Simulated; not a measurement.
# C2Li2, PBE: a self-consistent calculation at fixed positions

Program: an electronic-structure code (development build), plane waves with its own PAW datasets. The cell matches entry 1521871 of the Crystallography Open Database, at 0.987 times its volume per atom.

## Input

Lengths are in Å, energies in eV and positions fractional. Keys for the starting density, mixing and convergence are left out.

```yaml
crystal:
  lattice:
    - [-1.818167, 2.405237, 2.705543]
    - [3.636333, 0.0, 0.0]
    - [1.818167, 2.405237, -2.705543]
  atoms:
    - { symbol: C, position: [0.1269, 0.0, 0.1269] }
    - { symbol: C, position: [0.8731, 0.0, 0.8731] }
    - { symbol: Li, position: [0.736, 0.236, 0.264] }
    - { symbol: Li, position: [0.264, 0.764, 0.736] }
kpoints:
  mp_grid: { grid: [5, 6, 5], shift: [0.0, 0.0, 0.0] }
magnetization:
  spin_polarized: false
scf:
  occupations: { method: fermi_dirac }
  lower_state_search: "off"
hamiltonian:
  pseudopotentials: { kind: paw }
  xc: pbe
basis:
  ecutwfc: 420
```

## Result

- Free energy: -911.2013 eV per cell, -227.8003 eV per atom (its zero depends on the PAW datasets)
- Energy extrapolated to zero smearing: -911.2013 eV per cell
- Valence electrons: 14
- k-points at the start of the run: 48
- Spin: not polarised

Electrons near each atom are the smooth valence density's integral over a sphere (radii in Å: C 1.06, Li 1.40). The spheres may overlap, only waves up to 11 Å⁻¹ are summed, and the values aren't ionic charges.

| Atom | Electrons |
|---|---|
| C 1 | 4.33 |
| C 2 | 4.33 |
| Li 3 | 2.94 |
| Li 4 | 2.94 |

Long-wave Fourier components of the smooth valence density, as its integral over the cell times exp(-iG·r), in electrons:

| h k l | d, Å | Re | Im |
|---|---|---|---|
| 0 0 1 | 3.595 | 3.51 | 0.00 |
| 1 0 0 | 3.595 | 3.51 | 0.00 |
| 0 1 0 | 3.018 | 5.25 | 0.00 |
| 1 -1 -1 | 3.018 | 5.25 | 0.00 |
| 0 1 1 | 2.901 | -0.52 | 0.00 |
| 1 -1 0 | 2.901 | -0.52 | 0.00 |
| 1 0 -1 | 2.705 | 0.84 | 0.00 |
| 1 0 1 | 2.405 | 3.23 | 0.00 |
| 0 1 -1 | 1.978 | 4.59 | 0.00 |
| 1 1 0 | 1.978 | 4.59 | 0.00 |
| 1 -1 -2 | 1.978 | 4.59 | 0.00 |
| 2 -1 -1 | 1.978 | 4.59 | 0.00 |
| 0 1 2 | 1.881 | 0.26 | 0.00 |
| 1 1 1 | 1.881 | 0.26 | 0.00 |

This state isn't known to be the ground state.
